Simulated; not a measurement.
# P4Zn2, PBE: a self-consistent calculation at fixed positions

Program: an electronic-structure code (development build), plane waves with its own PAW datasets. The cell is a known structure type with other elements put in, at an estimated volume. It was generated, and needn't be a real material.

## Input

Lengths are in Å, energies in eV and positions fractional. Keys for the starting density, mixing and convergence are left out.

```yaml
crystal:
  lattice:
    - [1.645741, 2.850505, 0.0]
    - [-1.645741, 2.850505, 0.0]
    - [0.0, 0.0, 10.37498]
  atoms:
    - { symbol: P, position: [0.3333, 0.3334, 0.0] }
    - { symbol: P, position: [0.6666, 0.6667, 0.5] }
    - { symbol: Zn, position: [0.3333, 0.3334, 0.375] }
    - { symbol: Zn, position: [0.6666, 0.6667, 0.875] }
    - { symbol: P, position: [0.0, 0.0, 0.25] }
    - { symbol: P, position: [0.0, 0.0, 0.75] }
kpoints:
  mp_grid: { grid: [6, 6, 2], shift: [0.0, 0.0, 0.0] }
magnetization:
  spin_polarized: false
scf:
  occupations: { method: fermi_dirac, width: 0.0264 }
  lower_state_search: "off"
hamiltonian:
  pseudopotentials: { kind: paw }
  xc: pbe
total_charge: 2
basis:
  ecutwfc: 420
```

## Result

- Free energy: -9673.9217 eV per cell, -1612.3203 eV per atom (its zero depends on the PAW datasets)
- Energy extrapolated to zero smearing: -9673.9186 eV per cell
- Valence electrons: 42
- k-points at the start of the run: 26
- Spin: not polarised

Electrons near each atom are the smooth valence density's integral over a sphere (radii in Å: P 1.39, Zn 1.40). The spheres may overlap, only waves up to 11 Å⁻¹ are summed, and the values aren't ionic charges.

| Atom | Electrons |
|---|---|
| P 1 | 4.07 |
| P 2 | 4.07 |
| Zn 3 | 11.98 |
| Zn 4 | 11.98 |
| P 5 | 4.08 |
| P 6 | 4.08 |

Long-wave Fourier components of the smooth valence density, as its integral over the cell times exp(-iG·r), in electrons:

| h k l | d, Å | Re | Im |
|---|---|---|---|
| 0 0 2 | 5.188 | 0.01 | 20.9 |
| 0 1 0 | 2.850 | -6.70 | 0.00 |
| 1 0 0 | 2.850 | -6.70 | 0.00 |
| 1 1 0 | 2.850 | -6.70 | 0.00 |
| 0 1 1 | 2.749 | -9.74 | 7.48 |
| 0 1 -1 | 2.749 | 9.74 | 7.47 |
| 1 0 1 | 2.749 | -9.74 | 7.47 |
| 1 0 -1 | 2.749 | 9.74 | 7.48 |
| 1 1 1 | 2.749 | 9.74 | -7.48 |
| 1 1 -1 | 2.749 | -9.74 | -7.48 |
| 0 0 4 | 2.594 | -11.0 | -0.02 |
| 0 1 2 | 2.498 | -2.93 | -7.44 |
| 0 1 -2 | 2.498 | -2.92 | 7.45 |
| 1 0 2 | 2.498 | -2.92 | -7.45 |

This state isn't known to be the ground state.
